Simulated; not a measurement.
# Cs4Ga4H8, PBE: a self-consistent calculation at fixed positions

Program: an electronic-structure code (development build), plane waves with its own PAW datasets. The cell is a known structure type with other elements put in, at an estimated volume. It was generated, and needn't be a real material.

## Input

Lengths are in Å, energies in eV and positions fractional. Keys for the starting density, mixing and convergence are left out.

```yaml
crystal:
  lattice:
    - [7.688565, 0.0, 0.0]
    - [0.0, 4.625146, 0.0]
    - [0.0, 0.0, 9.847545]
  atoms:
    - { symbol: Cs, position: [0.3828, 0.25, 0.1734] }
    - { symbol: Cs, position: [0.1172, 0.75, 0.6734] }
    - { symbol: Cs, position: [0.8828, 0.25, 0.3266] }
    - { symbol: Cs, position: [0.6172, 0.75, 0.8266] }
    - { symbol: Ga, position: [0.4365, 0.25, 0.5351] }
    - { symbol: Ga, position: [0.0635, 0.75, 0.0351] }
    - { symbol: Ga, position: [0.9365, 0.25, 0.9649] }
    - { symbol: Ga, position: [0.5635, 0.75, 0.4649] }
    - { symbol: H, position: [0.2229, 0.25, 0.4822] }
    - { symbol: H, position: [0.2771, 0.75, 0.9822] }
    - { symbol: H, position: [0.7229, 0.25, 0.0178] }
    - { symbol: H, position: [0.7771, 0.75, 0.5178] }
    - { symbol: H, position: [0.1044, 0.75, 0.2056] }
    - { symbol: H, position: [0.3956, 0.25, 0.7056] }
    - { symbol: H, position: [0.6044, 0.75, 0.2944] }
    - { symbol: H, position: [0.8956, 0.25, 0.7944] }
kpoints:
  mp_grid: { grid: [3, 4, 2], shift: [0.0, 0.0, 0.0] }
magnetization:
  spin_polarized: false
scf:
  occupations: { method: fermi_dirac }
  lower_state_search: "off"
hamiltonian:
  pseudopotentials: { kind: paw }
  xc: pbe
basis:
  ecutwfc: 420
```

## Result

- Free energy: -37945.6498 eV per cell, -2371.6031 eV per atom (its zero depends on the PAW datasets)
- Energy extrapolated to zero smearing: -37945.6494 eV per cell
- Valence electrons: 96
- k-points at the start of the run: 12
- Spin: not polarised

Electrons near each atom are the smooth valence density's integral over a sphere (radii in Å: Cs 1.40, Ga 1.40, H 0.66). The spheres may overlap, only waves up to 11 Å⁻¹ are summed, and the values aren't ionic charges.

| Atom | Electrons |
|---|---|
| Cs 1 | 6.70 |
| Cs 2 | 6.70 |
| Cs 3 | 6.70 |
| Cs 4 | 6.70 |
| Ga 5 | 12.17 |
| Ga 6 | 12.17 |
| Ga 7 | 12.17 |
| Ga 8 | 12.17 |
| H 9 | 0.65 |
| H 10 | 0.65 |
| H 11 | 0.65 |
| H 12 | 0.65 |
| H 13 | 0.65 |
| H 14 | 0.65 |
| H 15 | 0.65 |
| H 16 | 0.65 |

Long-wave Fourier components of the smooth valence density, as its integral over the cell times exp(-iG·r), in electrons:

| h k l | d, Å | Re | Im |
|---|---|---|---|
| 1 0 1 | 6.060 | 33.5 | 0.00 |
| 1 0 -1 | 6.060 | 33.5 | 0.00 |
| 0 0 2 | 4.924 | 27.9 | 0.00 |
| 0 1 1 | 4.186 | -5.19 | 0.00 |
| 0 1 -1 | 4.186 | 5.19 | 0.00 |
| 1 0 2 | 4.146 | -18.1 | 0.00 |
| 1 0 -2 | 4.146 | 18.1 | 0.00 |
| 2 0 0 | 3.844 | 28.0 | 0.00 |
| 1 1 1 | 3.677 | 13.9 | 0.00 |
| 1 1 -1 | 3.677 | 13.9 | 0.00 |
| 1 -1 1 | 3.677 | -13.9 | 0.00 |
| 1 -1 -1 | 3.677 | -13.9 | 0.00 |
| 2 0 1 | 3.581 | 4.83 | 0.00 |
| 2 0 -1 | 3.581 | -4.83 | 0.00 |

This state isn't known to be the ground state.
